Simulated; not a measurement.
# Sr2O6MnSb, r2SCAN: a self-consistent calculation at fixed positions

Program: an electronic-structure code (development build), plane waves with its own PAW datasets. The cell is a crystal's, with a point defect. It was generated, and needn't be a real material. It carries a charge of +2 e.

## Input

Lengths are in Å, energies in eV and positions fractional. Keys for the starting density, mixing and convergence are left out.

```yaml
crystal:
  lattice:
    - [-0.016971, 5.667152, -0.037524]
    - [5.601057, -0.016971, 0.043625]
    - [2.760312, 2.852385, -4.024781]
  atoms:
    - { symbol: Sr, position: [0.242459, 0.741797, 0.490665] }
    - { symbol: Sr, position: [0.74966, 0.263978, 0.48972] }
    - { symbol: O, position: [0.996697, 0.007324, 0.998997] }
    - { symbol: Mn, position: [0.490742, 0.492572, 0.019007] }
    - { symbol: Sb, position: [0.764235, 0.772863, 0.464354] }
    - { symbol: O, position: [0.232533, 0.236467, 0.542415] }
    - { symbol: O, position: [0.27921, 0.261512, 0.948171] }
    - { symbol: O, position: [0.26251, 0.792484, 0.944904] }
    - { symbol: O, position: [0.784826, 0.775109, 0.954021] }
    - { symbol: O, position: [0.789031, 0.265444, 0.947798] }
kpoints:
  mp_grid: { grid: [4, 4, 5], shift: [0.0, 0.0, 0.0] }
magnetization:
  spin_polarized: false
scf:
  occupations: { method: fermi_dirac }
  lower_state_search: "off"
hamiltonian:
  pseudopotentials: { kind: paw }
  xc: r2scan
total_charge: 2
basis:
  ecutwfc: 500
```

## Result

- Free energy: -20932.7850 eV per cell, -2093.2785 eV per atom (its zero depends on the PAW datasets)
- Energy extrapolated to zero smearing: -20932.6906 eV per cell
- Valence electrons: 84
- k-points at the start of the run: 42
- Spin: not polarised

Electrons near each atom are the smooth valence density's integral over a sphere (radii in Å: Sr 1.40, O 0.95, Mn 1.40, Sb 1.40). The spheres may overlap, only waves up to 11 Å⁻¹ are summed, and the values aren't ionic charges.

| Atom | Electrons |
|---|---|
| Sr 1 | 8.02 |
| Sr 2 | 8.03 |
| O 3 | 5.43 |
| Mn 4 | 14.66 |
| Sb 5 | 13.42 |
| O 6 | 5.37 |
| O 7 | 5.42 |
| O 8 | 5.40 |
| O 9 | 5.42 |
| O 10 | 5.42 |

Long-wave Fourier components of the smooth valence density, as the integral over the cell of the density times exp(-iG·r), in electrons:

| h k l | d, Å | Re | Im |
|---|---|---|---|
| 1 0 1 | 4.664 | -3.91 | -4.99 |
| 0 1 0 | 4.632 | -4.88 | 4.99 |
| 1 0 0 | 4.606 | -4.36 | 5.28 |
| 0 1 1 | 4.565 | -3.09 | -5.11 |
| 0 0 1 | 4.027 | 8.40 | 3.52 |
| 1 -1 0 | 3.995 | 20.1 | -0.47 |
| 1 1 1 | 3.972 | 20.1 | -1.53 |
| 1 -1 1 | 2.866 | 10.7 | -2.15 |
| 2 0 1 | 2.833 | 18.4 | 1.99 |
| 1 1 0 | 2.830 | 9.94 | 1.83 |
| 1 1 2 | 2.825 | 9.95 | -0.32 |
| 1 -1 -1 | 2.808 | 9.76 | 0.90 |
| 0 2 1 | 2.800 | 18.1 | -1.73 |
| 1 0 2 | 2.439 | -7.93 | 5.44 |

This state isn't known to be the ground state. Spin polarisation was switched off, and a magnetic state may lie much lower.
